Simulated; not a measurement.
# O7Li2Ta2LaMn, PBE +U: a self-consistent calculation at fixed positions

Program: an electronic-structure code (development build), plane waves with its own PAW datasets. The cell is a crystal's, with a point defect. It was generated, and needn't be a real material.

## Input

Lengths are in Å, energies in eV and positions fractional. Keys for the starting density, mixing and convergence are left out.

```yaml
crystal:
  lattice:
    - [-0.047451, 3.853078, 0.018371]
    - [4.066275, -0.047451, 0.067385]
    - [1.845551, 1.85814, -9.51884]
  atoms:
    - { symbol: O, position: [0.266952, 0.311747, 0.421007] }
    - { symbol: O, position: [0.714855, 0.712407, 0.564413] }
    - { symbol: O, position: [0.515407, 0.509308, 0.998363] }
    - { symbol: Li, position: [0.740352, 0.243562, 0.480255] }
    - { symbol: Li, position: [0.229946, 0.709832, 0.508025] }
    - { symbol: O, position: [0.591337, 0.075088, 0.807508] }
    - { symbol: O, position: [0.119967, 0.628226, 0.810316] }
    - { symbol: O, position: [0.352966, 0.867141, 0.18801] }
    - { symbol: O, position: [0.920318, 0.419134, 0.197443] }
    - { symbol: Ta, position: [0.419218, 0.42004, 0.219547] }
    - { symbol: Ta, position: [0.619901, 0.583015, 0.786533] }
    - { symbol: La, position: [0.996569, 0.009954, 0.996008] }
    - { symbol: Mn, position: [0.831405, 0.780162, 0.340925], spin: 4.5 }
kpoints:
  mp_grid: { grid: [5, 5, 2], shift: [0.5, 0.5, 0.0] }
magnetization:
  spin_polarized: true
scf:
  occupations: { method: fermi_dirac }
  lower_state_search: "off"
hamiltonian:
  pseudopotentials: { kind: paw }
  xc: pbe
  hubbard:
    projectors: all-electron-ortho-atomic
    sites: [{ species: Mn, l: d, u_eff: 3.45 }]
total_charge: 1
basis:
  ecutwfc: 420
```

## Result

- Free energy: -34417.2114 eV per cell, -2647.4778 eV per atom (its zero depends on the PAW datasets)
- Energy extrapolated to zero smearing: -34417.1648 eV per cell
- Valence electrons: 99
- k-points at the start of the run: 26
- Spin: collinear
- Total spin moment of the cell: about 4.0 μB

Electrons near each atom are the smooth valence density's integral over a sphere (radii in Å: O 0.95, Li 1.40, Ta 1.40, La 1.40, Mn 1.40). The spheres may overlap, only waves up to 11 Å⁻¹ are summed, and the values aren't ionic charges. The spin moments are the program's own, from other spheres that don't overlap.

| Atom | Electrons | Spin moment, μB |
|---|---|---|
| O 1 | 5.70 | 0.02 |
| O 2 | 5.66 | 0.01 |
| O 3 | 5.75 | 0.00 |
| Li 4 | 3.28 | 0.01 |
| Li 5 | 3.42 | 0.01 |
| O 6 | 5.73 | 0.00 |
| O 7 | 5.82 | 0.00 |
| O 8 | 5.82 | 0.02 |
| O 9 | 5.86 | 0.02 |
| Ta 10 | 12.28 | -0.08 |
| Ta 11 | 11.68 | -0.01 |
| La 12 | 8.13 | 0.00 |
| Mn 13 | 14.27 | 3.53 |

Eigenvalues of the Hubbard occupation matrices (spin up; spin down):

- Mn 13 3d: 0.95 0.96 0.98 0.99 0.99; 0.03 0.04 0.05 0.06 0.62

Long-wave Fourier components of the smooth valence density, as its integral over the cell times exp(-iG·r), in electrons:

| h k l | d, Å | Re | Im |
|---|---|---|---|
| 0 0 1 | 9.557 | 5.02 | -12.5 |
| 0 0 2 | 4.779 | -14.8 | 13.8 |
| 0 1 0 | 4.003 | -15.3 | 14.6 |
| 0 1 1 | 3.948 | -2.95 | -4.43 |
| 1 0 0 | 3.784 | -7.41 | 9.95 |
| 1 0 1 | 3.769 | -9.13 | -11.0 |
| 0 1 -1 | 3.480 | 1.81 | -6.02 |
| 0 1 2 | 3.375 | 3.92 | -3.52 |
| 1 0 -1 | 3.311 | 0.67 | 0.02 |
| 1 0 2 | 3.282 | 0.26 | 1.88 |
| 0 0 3 | 3.186 | -10.7 | -0.91 |
| 0 1 -2 | 2.833 | 10.6 | -6.39 |
| 1 -1 0 | 2.830 | 17.2 | -3.19 |
| 1 1 1 | 2.762 | 17.6 | -0.78 |

This state isn't known to be the ground state.
